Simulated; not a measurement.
# H4Ba2Ga4, PBE: a self-consistent calculation at fixed positions

Program: an electronic-structure code (development build), plane waves with its own PAW datasets. The cell is disordered. It was generated, and needn't be a real material.

## Input

Lengths are in Å, energies in eV and positions fractional. Keys for the starting density, mixing and convergence are left out.

```yaml
crystal:
  lattice:
    - [4.984165, -0.338989, 0.50953]
    - [-1.300743, 6.212024, 1.42054]
    - [0.889544, -0.273541, 5.899794]
  atoms:
    - { symbol: H, position: [0.15854, 0.952055, 0.580394] }
    - { symbol: H, position: [0.471237, 0.442019, 0.781327] }
    - { symbol: H, position: [0.374337, 0.120492, 0.410514] }
    - { symbol: H, position: [0.944072, 0.329719, 0.099269] }
    - { symbol: Ba, position: [0.933508, 0.924224, 0.23653] }
    - { symbol: Ba, position: [0.009828, 0.29484, 0.663408] }
    - { symbol: Ga, position: [0.374754, 0.646514, 0.139846] }
    - { symbol: Ga, position: [0.834782, 0.708615, 0.797048] }
    - { symbol: Ga, position: [0.462793, 0.898768, 0.718673] }
    - { symbol: Ga, position: [0.64886, 0.416575, 0.324918] }
kpoints:
  mp_grid: { grid: [4, 3, 3], shift: [0.0, 0.5, 0.5] }
magnetization:
  spin_polarized: false
scf:
  occupations: { method: fermi_dirac }
  lower_state_search: "off"
hamiltonian:
  pseudopotentials: { kind: paw }
  xc: pbe
basis:
  ecutwfc: 420
```

## Result

- Free energy: -27093.2370 eV per cell, -2709.3237 eV per atom (its zero depends on the PAW datasets)
- Energy extrapolated to zero smearing: -27093.1774 eV per cell
- Valence electrons: 76
- k-points at the start of the run: 19
- Spin: not polarised

Electrons near each atom are the smooth valence density's integral over a sphere (radii in Å: H 0.66, Ba 1.40, Ga 1.40). The spheres may overlap, only waves up to 11 Å⁻¹ are summed, and the values aren't ionic charges.

| Atom | Electrons |
|---|---|
| H 1 | 0.62 |
| H 2 | 0.55 |
| H 3 | 0.60 |
| H 4 | 0.61 |
| Ba 5 | 7.48 |
| Ba 6 | 7.47 |
| Ga 7 | 11.97 |
| Ga 8 | 12.03 |
| Ga 9 | 11.98 |
| Ga 10 | 11.96 |

Long-wave Fourier components of the smooth valence density, as its integral over the cell times exp(-iG·r), in electrons:

| h k l | d, Å | Re | Im |
|---|---|---|---|
| 0 1 0 | 6.164 | -6.12 | 16.5 |
| 0 0 1 | 5.645 | -0.49 | 2.53 |
| 0 1 1 | 4.698 | -10.3 | 24.9 |
| 1 0 0 | 4.654 | -7.85 | 8.87 |
| 1 -1 0 | 4.370 | 2.26 | 0.49 |
| 1 0 1 | 4.266 | -1.82 | 1.40 |
| 0 1 -1 | 3.777 | 5.05 | -0.84 |
| 1 -1 1 | 3.688 | 0.79 | 0.74 |
| 1 1 1 | 3.352 | 7.81 | -27.3 |
| 1 1 0 | 3.286 | 4.27 | -11.2 |
| 1 -1 -1 | 3.262 | 4.13 | 12.7 |
| 1 0 -1 | 3.160 | 2.32 | -8.25 |
| 0 2 0 | 3.082 | -3.41 | 8.91 |
| 1 -2 0 | 2.999 | -1.27 | 2.33 |

This state isn't known to be the ground state.
